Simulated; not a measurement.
# Rb2Cl6V2, PBE: a self-consistent calculation at fixed positions

Program: an electronic-structure code (development build), plane waves with its own PAW datasets. The cell matches entry 1530068 of the Crystallography Open Database, at 1.048 times its volume per atom.

## Input

Lengths are in Å, energies in eV and positions fractional. Keys for the starting density, mixing and convergence are left out.

```yaml
crystal:
  lattice:
    - [7.161866, 0.0, 0.0]
    - [-3.580933, 6.202362, 0.0]
    - [0.0, 0.0, 6.079104]
  atoms:
    - { symbol: Rb, position: [0.3333, 0.6667, 0.75] }
    - { symbol: Rb, position: [0.6666, 0.3333, 0.25] }
    - { symbol: Cl, position: [0.164, 0.328, 0.25] }
    - { symbol: Cl, position: [0.836, 0.164, 0.75] }
    - { symbol: Cl, position: [0.672, 0.836, 0.25] }
    - { symbol: Cl, position: [0.836, 0.672, 0.75] }
    - { symbol: Cl, position: [0.164, 0.836, 0.25] }
    - { symbol: Cl, position: [0.328, 0.164, 0.75] }
    - { symbol: V, position: [0.0, 0.0, 0.0] }
    - { symbol: V, position: [0.0, 0.0, 0.5] }
kpoints:
  mp_grid: { grid: [3, 3, 3], shift: [0.0, 0.0, 0.0] }
magnetization:
  spin_polarized: false
scf:
  occupations: { method: fermi_dirac }
  lower_state_search: "off"
hamiltonian:
  pseudopotentials: { kind: paw }
  xc: pbe
basis:
  ecutwfc: 420
```

## Result

- Free energy: -18849.4913 eV per cell, -1884.9491 eV per atom (its zero depends on the PAW datasets)
- Energy extrapolated to zero smearing: -18849.2212 eV per cell
- Valence electrons: 86
- k-points at the start of the run: 8
- Spin: not polarised

Electrons near each atom are the smooth valence density's integral over a sphere (radii in Å: Rb 1.40, Cl 1.28, V 1.40). The spheres may overlap, only waves up to 11 Å⁻¹ are summed, and the values aren't ionic charges.

| Atom | Electrons |
|---|---|
| Rb 1 | 7.43 |
| Rb 2 | 7.43 |
| Cl 3 | 6.23 |
| Cl 4 | 6.23 |
| Cl 5 | 6.23 |
| Cl 6 | 6.23 |
| Cl 7 | 6.23 |
| Cl 8 | 6.23 |
| V 9 | 11.91 |
| V 10 | 11.91 |

Long-wave Fourier components of the smooth valence density, as its integral over the cell times exp(-iG·r), in electrons:

| h k l | d, Å | Re | Im |
|---|---|---|---|
| 0 1 0 | 6.202 | 22.4 | 0.00 |
| 1 0 0 | 6.202 | 22.4 | 0.00 |
| 1 -1 0 | 6.202 | 22.4 | 0.00 |
| 0 1 1 | 4.341 | -1.76 | 0.00 |
| 0 1 -1 | 4.341 | 1.76 | 0.00 |
| 1 0 1 | 4.341 | 1.76 | 0.00 |
| 1 0 -1 | 4.341 | -1.76 | 0.00 |
| 1 -1 1 | 4.341 | -1.76 | 0.00 |
| 1 -1 -1 | 4.341 | 1.76 | 0.00 |
| 1 1 0 | 3.581 | 19.9 | 0.00 |
| 1 -2 0 | 3.581 | 19.9 | 0.00 |
| 2 -1 0 | 3.581 | 19.9 | 0.01 |
| 0 2 0 | 3.101 | 1.70 | 0.00 |
| 2 0 0 | 3.101 | 1.70 | 0.00 |

This state isn't known to be the ground state.
